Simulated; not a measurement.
# MnTi, a composed functional: a self-consistent calculation at fixed positions

Program: an electronic-structure code (development build), plane waves with its own PAW datasets. The system is an isolated atom, molecule or cluster in a periodic box.

## Input

Lengths are in Å, energies in eV and positions fractional. Keys for the starting density, mixing and convergence are left out.

```yaml
crystal:
  lattice:
    - [13.055306, 0.0, 0.0]
    - [0.0, 15.417577, 0.0]
    - [0.0, 0.0, 14.317124]
  atoms:
    - { symbol: Mn, position: [0.565630876, 0.372879175, 0.593357057], spin: 5.0 }
    - { symbol: Ti, position: [0.434369124, 0.627120825, 0.406642943], spin: 2.0 }
kpoints:
  mp_grid: { grid: [1, 1, 1], shift: [0.0, 0.0, 0.0] }
magnetization:
  spin_polarized: true
scf:
  occupations: { method: fermi_dirac, width: 0.0345 }
hamiltonian:
  pseudopotentials: { kind: paw }
  xc: { exchange: { rpbe: 0.19, slater: 0.81 }, correlation: lda }
basis:
  ecutwfc: 420
```

## Result

- Free energy: -6312.5803 eV per cell, -3156.2902 eV per atom (its zero depends on the PAW datasets)
- Energy extrapolated to zero smearing: -6312.5497 eV per cell
- Valence electrons: 27
- k-points at the start of the run: 1
- Spin: collinear
- Total spin moment of the cell: about 8.4 μB

Electrons near each atom are the smooth valence density's integral over a sphere (radii in Å: Mn 1.40, Ti 1.40). The spheres may overlap, only waves up to 11 Å⁻¹ are summed, and the values aren't ionic charges. The spin moments are the program's own, from other spheres that don't overlap.

| Atom | Electrons | Spin moment, μB |
|---|---|---|
| Mn 1 | 13.59 | 4.95 |
| Ti 2 | 10.51 | 3.20 |

Long-wave Fourier components of the smooth valence density, as its integral over the cell times exp(-iG·r), in electrons:

| h k l | d, Å | Re | Im |
|---|---|---|---|
| 0 1 0 | 15.418 | -18.4 | -2.27 |
| 0 0 1 | 14.317 | -21.9 | 1.75 |
| 1 0 0 | 13.055 | -24.0 | 1.27 |
| 0 1 1 | 10.491 | 25.2 | 0.66 |
| 0 1 -1 | 10.491 | 4.78 | 3.11 |
| 1 1 0 | 9.963 | 23.7 | 1.19 |
| 1 -1 0 | 9.963 | 9.04 | -2.96 |
| 1 0 1 | 9.647 | 13.8 | -2.65 |
| 1 0 -1 | 9.647 | 25.1 | 0.55 |
| 1 1 1 | 8.178 | -24.5 | 0.62 |
| 1 1 -1 | 8.178 | -14.1 | -2.60 |
| 1 -1 1 | 8.178 | 5.57 | 3.09 |
| 1 -1 -1 | 8.178 | -20.3 | 1.84 |
| 0 2 0 | 7.709 | -0.62 | 3.16 |

This state isn't known to be the ground state.
